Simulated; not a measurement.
# Mo2Ta2N2, PBEsol with spin-orbit coupling: a self-consistent calculation at fixed positions

Program: an electronic-structure code (development build), plane waves with its own PAW datasets. The cell is strained, with displaced atoms. It was generated, and needn't be a real material.

## Input

Lengths are in Å, energies in eV and positions fractional. Keys for the starting density, mixing and convergence are left out.

```yaml
crystal:
  lattice:
    - [3.085252, -0.045803, -0.006149]
    - [-0.045803, 3.059546, 0.001545]
    - [-0.015567, 0.003911, 7.434349]
  atoms:
    - { symbol: Mo, position: [0.997418, 0.555251, 0.872859], spin: 2, spin_axis: [-0.00209, 0.00053, 1.0] }
    - { symbol: Mo, position: [0.503979, 0.985491, 0.106755], spin: 2, spin_axis: [-0.00209, 0.00053, 1.0] }
    - { symbol: Ta, position: [0.980936, 0.466763, 0.320964] }
    - { symbol: Ta, position: [0.479837, 0.022027, 0.659228] }
    - { symbol: "N", position: [0.002372, 0.463226, 0.62788] }
    - { symbol: "N", position: [0.452137, 0.030656, 0.391723] }
kpoints:
  mp_grid: { grid: [6, 6, 3], shift: [0.0, 0.5, 0.0] }
magnetization:
  noncollinear: true
  spin_orbit: true
scf:
  occupations: { method: fermi_dirac, width: 0.1428 }
hamiltonian:
  pseudopotentials: { kind: paw_fr }
  xc: pbesol
basis:
  ecutwfc: 420
```

## Result

- Free energy: -30214.2803 eV per cell, -5035.7134 eV per atom (its zero depends on the PAW datasets)
- Energy extrapolated to zero smearing: -30214.1997 eV per cell
- Valence electrons: 64
- k-points at the start of the run: 108
- Spin: spinor wavefunctions, with every site's spin moment under 0.01 μB

Electrons near each atom are the smooth valence density's integral over a sphere (radii in Å: Mo 1.40, Ta 1.40, N 1.02). The spheres may overlap, only waves up to 11 Å⁻¹ are summed, and the values aren't ionic charges.

| Atom | Electrons |
|---|---|
| Mo 1 | 13.47 |
| Mo 2 | 13.13 |
| Ta 3 | 11.76 |
| Ta 4 | 12.07 |
| N 5 | 5.33 |
| N 6 | 5.20 |

Long-wave Fourier components of the smooth valence density, as its integral over the cell times exp(-iG·r), in electrons:

| h k l | d, Å | Re | Im |
|---|---|---|---|
| 0 0 1 | 7.434 | 0.72 | 0.94 |
| 0 0 2 | 3.717 | -6.03 | -0.93 |
| 1 0 0 | 3.084 | 0.13 | -0.82 |
| 0 1 0 | 3.058 | 0.58 | -0.42 |
| 1 0 -1 | 2.853 | -0.59 | -2.14 |
| 1 0 1 | 2.845 | 1.03 | 4.42 |
| 0 1 1 | 2.829 | -1.79 | 1.26 |
| 0 1 -1 | 2.828 | 1.57 | 7.31 |
| 0 0 3 | 2.478 | 5.84 | -0.17 |
| 1 0 -2 | 2.378 | -2.94 | -14.4 |
| 1 0 2 | 2.369 | -3.29 | 13.8 |
| 0 1 2 | 2.363 | 1.63 | -12.7 |
| 0 1 -2 | 2.361 | 4.43 | 14.4 |
| 1 -1 0 | 2.205 | -22.6 | -2.52 |

This state isn't known to be the ground state.
